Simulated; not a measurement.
# La2Ni4, a composed functional: a self-consistent calculation at fixed positions

Program: an electronic-structure code (development build), plane waves with its own PAW datasets. The cell matches entry 4031684 of the Crystallography Open Database, at 1.020 times its volume per atom.

## Input

Lengths are in Å, energies in eV and positions fractional. Keys for the starting density, mixing and convergence are left out.

```yaml
crystal:
  lattice:
    - [0.0, 3.68029843, 3.68029843]
    - [3.68029843, 0.0, 3.68029843]
    - [3.68029843, 3.68029843, 0.0]
  atoms:
    - { symbol: La, position: [0.0, 0.0, 0.0] }
    - { symbol: La, position: [0.25, 0.25, 0.25] }
    - { symbol: Ni, position: [0.625, 0.625, 0.625] }
    - { symbol: Ni, position: [0.125, 0.625, 0.625] }
    - { symbol: Ni, position: [0.625, 0.625, 0.125] }
    - { symbol: Ni, position: [0.625, 0.125, 0.625] }
kpoints:
  mp_grid: { grid: [4, 4, 4], shift: [0.0, 0.0, 0.0] }
magnetization:
  spin_polarized: false
scf:
  occupations: { method: fermi_dirac }
  lower_state_search: "off"
hamiltonian:
  pseudopotentials: { kind: paw }
  xc:
    exchange: { pbe: { weight: 1.0, kappa: 0.811, mu: 0.1115 } }
    correlation: pbe
basis:
  ecutwfc: 420
```

## Result

- Free energy: -35455.9698 eV per cell, -5909.3283 eV per atom (its zero depends on the PAW datasets)
- Energy extrapolated to zero smearing: -35455.9109 eV per cell
- Valence electrons: 94
- k-points at the start of the run: 8
- Spin: not polarised

Electrons near each atom are the smooth valence density's integral over a sphere (radii in Å: La 1.40, Ni 1.38). The spheres may overlap, only waves up to 11 Å⁻¹ are summed, and the values aren't ionic charges.

| Atom | Electrons |
|---|---|
| La 1 | 8.46 |
| La 2 | 8.46 |
| Ni 3 | 17.64 |
| Ni 4 | 17.64 |
| Ni 5 | 17.64 |
| Ni 6 | 17.64 |

Long-wave Fourier components of the smooth valence density, as its integral over the cell times exp(-iG·r), in electrons:

| h k l | d, Å | Re | Im |
|---|---|---|---|
| 0 0 1 | 4.250 | -15.6 | 15.6 |
| 0 1 0 | 4.250 | -15.6 | 15.6 |
| 1 0 0 | 4.250 | -15.6 | 15.6 |
| 1 1 1 | 4.250 | -15.6 | -15.6 |
| 0 1 -1 | 2.602 | 5.97 | 0.00 |
| 1 0 -1 | 2.602 | 5.97 | 0.00 |
| 1 1 2 | 2.602 | 5.97 | 0.00 |
| 1 -1 0 | 2.602 | 5.97 | 0.00 |
| 1 2 1 | 2.602 | 5.97 | 0.00 |
| 2 1 1 | 2.602 | 5.97 | 0.00 |
| 0 2 1 | 2.219 | 18.0 | 18.0 |
| 1 2 2 | 2.219 | 18.0 | -18.0 |
| 1 -1 1 | 2.219 | 18.0 | -18.0 |
| 1 -1 -1 | 2.219 | 18.0 | 18.0 |

This state isn't known to be the ground state.
